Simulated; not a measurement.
# RhAgO2, PBE: a self-consistent calculation at fixed positions

Program: an electronic-structure code (development build), plane waves with its own PAW datasets. The cell is a known structure type with other elements put in, at an estimated volume. It was generated, and needn't be a real material.

## Input

Lengths are in Å, energies in eV and positions fractional. Keys for the starting density, mixing and convergence are left out.

```yaml
crystal:
  lattice:
    - [3.26637, 0.0, 0.0]
    - [-1.633185, 2.828762, 0.0]
    - [0.0, -1.885838, 6.077754]
  atoms:
    - { symbol: Rh, position: [0.5, 0.0, 0.5] }
    - { symbol: Ag, position: [0.0, 0.0, 0.0] }
    - { symbol: O, position: [0.111, 0.222, 0.333] }
    - { symbol: O, position: [0.889, 0.778, 0.667] }
kpoints:
  mp_grid: { grid: [6, 7, 3], shift: [0.5, 0.0, 0.5] }
magnetization:
  spin_polarized: false
scf:
  occupations: { method: fermi_dirac }
  lower_state_search: "off"
hamiltonian:
  pseudopotentials: { kind: paw }
  xc: pbe
basis:
  ecutwfc: 420
```

## Result

- Free energy: -15125.2274 eV per cell, -3781.3068 eV per atom (its zero depends on the PAW datasets)
- Energy extrapolated to zero smearing: -15125.2239 eV per cell
- Valence electrons: 48
- k-points at the start of the run: 63
- Spin: not polarised

Electrons near each atom are the smooth valence density's integral over a sphere (radii in Å: Rh 1.40, Ag 1.40, O 0.95). The spheres may overlap, only waves up to 11 Å⁻¹ are summed, and the values aren't ionic charges.

| Atom | Electrons |
|---|---|
| Rh 1 | 16.19 |
| Ag 2 | 18.17 |
| O 3 | 5.60 |
| O 4 | 5.60 |

Long-wave Fourier components of the smooth valence density, as its integral over the cell times exp(-iG·r), in electrons:

| h k l | d, Å | Re | Im |
|---|---|---|---|
| 0 0 1 | 6.078 | -3.51 | 0.00 |
| 0 0 2 | 3.039 | 19.0 | 0.00 |
| 0 1 -1 | 2.795 | 8.33 | 0.00 |
| 1 0 0 | 2.795 | 8.34 | 0.00 |
| 1 -1 0 | 2.795 | 8.34 | 0.00 |
| 0 1 0 | 2.702 | 22.7 | 0.00 |
| 1 0 -1 | 2.702 | 22.7 | 0.00 |
| 1 -1 1 | 2.702 | 22.7 | 0.00 |
| 0 1 -2 | 2.404 | 12.1 | 0.00 |
| 1 0 1 | 2.404 | 12.1 | 0.00 |
| 1 -1 -1 | 2.404 | 12.1 | 0.00 |
| 0 1 1 | 2.235 | -4.55 | 0.00 |
| 1 0 -2 | 2.235 | -4.55 | 0.00 |
| 1 -1 2 | 2.235 | -4.55 | 0.00 |

This state isn't known to be the ground state.
